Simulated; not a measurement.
# B3HfCa4N6, a composed functional: a self-consistent calculation at fixed positions

Program: an electronic-structure code (development build), plane waves with its own PAW datasets. The cell is a known structure type with other elements put in, at an estimated volume, with no exact symmetry. It was generated, and needn't be a real material.

## Input

Lengths are in Å, energies in eV and positions fractional. Keys for the starting density, mixing and convergence are left out.

```yaml
crystal:
  lattice:
    - [-3.58343403, 3.70418017, 3.63532149]
    - [3.60432075, -3.62605765, 3.57808568]
    - [3.55766814, 3.60029176, -3.55719897]
  atoms:
    - { symbol: B, position: [0.003501, 0.523383, 0.529613] }
    - { symbol: B, position: [0.508547, 0.013163, 0.498316] }
    - { symbol: B, position: [0.485921, 0.469138, 0.970432] }
    - { symbol: Hf, position: [0.982212, 0.976771, 0.984982] }
    - { symbol: Ca, position: [0.523962, 0.52724, 0.517966] }
    - { symbol: Ca, position: [0.485023, 0.96199, 0.993268] }
    - { symbol: Ca, position: [0.025504, 0.025799, 0.501782] }
    - { symbol: Ca, position: [0.969159, 0.490592, 0.990108] }
    - { symbol: "N", position: [0.984491, 0.354646, 0.344759] }
    - { symbol: "N", position: [0.283096, 0.969571, 0.284262] }
    - { symbol: "N", position: [0.026593, 0.705443, 0.716004] }
    - { symbol: "N", position: [0.715567, 0.000925, 0.714425] }
    - { symbol: "N", position: [0.314143, 0.322709, 0.023886] }
    - { symbol: "N", position: [0.706714, 0.708248, 0.023353] }
kpoints:
  mp_grid: { grid: [4, 4, 4], shift: [0.0, 0.5, 0.5] }
magnetization:
  spin_polarized: false
scf:
  occupations: { method: fermi_dirac }
  lower_state_search: "off"
hamiltonian:
  pseudopotentials: { kind: paw }
  xc: { exchange: r2scan, correlation: pbe }
basis:
  ecutwfc: 500
```

## Result

- Free energy: -25811.3202 eV per cell, -1843.6657 eV per atom (its zero depends on the PAW datasets)
- Energy extrapolated to zero smearing: -25811.2712 eV per cell
- Valence electrons: 105
- k-points at the start of the run: 32
- Spin: not polarised

Electrons near each atom are the smooth valence density's integral over a sphere (radii in Å: B 1.15, Hf 1.40, Ca 1.40, N 1.02). The spheres may overlap, only waves up to 11 Å⁻¹ are summed, and the values aren't ionic charges.

| Atom | Electrons |
|---|---|
| B 1 | 5.36 |
| B 2 | 3.32 |
| B 3 | 3.85 |
| Hf 4 | 24.45 |
| Ca 5 | 8.53 |
| Ca 6 | 8.55 |
| Ca 7 | 8.54 |
| Ca 8 | 8.57 |
| N 9 | 5.29 |
| N 10 | 5.06 |
| N 11 | 5.41 |
| N 12 | 5.03 |
| N 13 | 5.11 |
| N 14 | 5.11 |

Long-wave Fourier components of the smooth valence density, as its integral over the cell times exp(-iG·r), in electrons:

| h k l | d, Å | Re | Im |
|---|---|---|---|
| 1 0 0 | 5.188 | 23.8 | 2.94 |
| 1 -1 0 | 5.132 | 21.4 | -1.44 |
| 0 1 0 | 5.097 | 21.3 | 6.13 |
| 0 0 1 | 5.095 | 23.4 | 4.08 |
| 0 1 -1 | 5.077 | 22.8 | 3.37 |
| 1 0 -1 | 5.067 | 21.5 | 0.72 |
| 1 -1 1 | 3.651 | 7.61 | 0.77 |
| 1 1 -1 | 3.606 | 8.67 | 3.90 |
| 1 -1 -1 | 3.581 | 9.74 | -3.50 |
| 2 -1 0 | 2.991 | 3.14 | -0.98 |
| 1 0 1 | 2.983 | 4.89 | 4.33 |
| 1 1 0 | 2.970 | 6.93 | -0.10 |
| 2 0 -1 | 2.966 | 4.57 | 6.86 |
| 1 -2 1 | 2.954 | 3.60 | 1.44 |

This state isn't known to be the ground state.
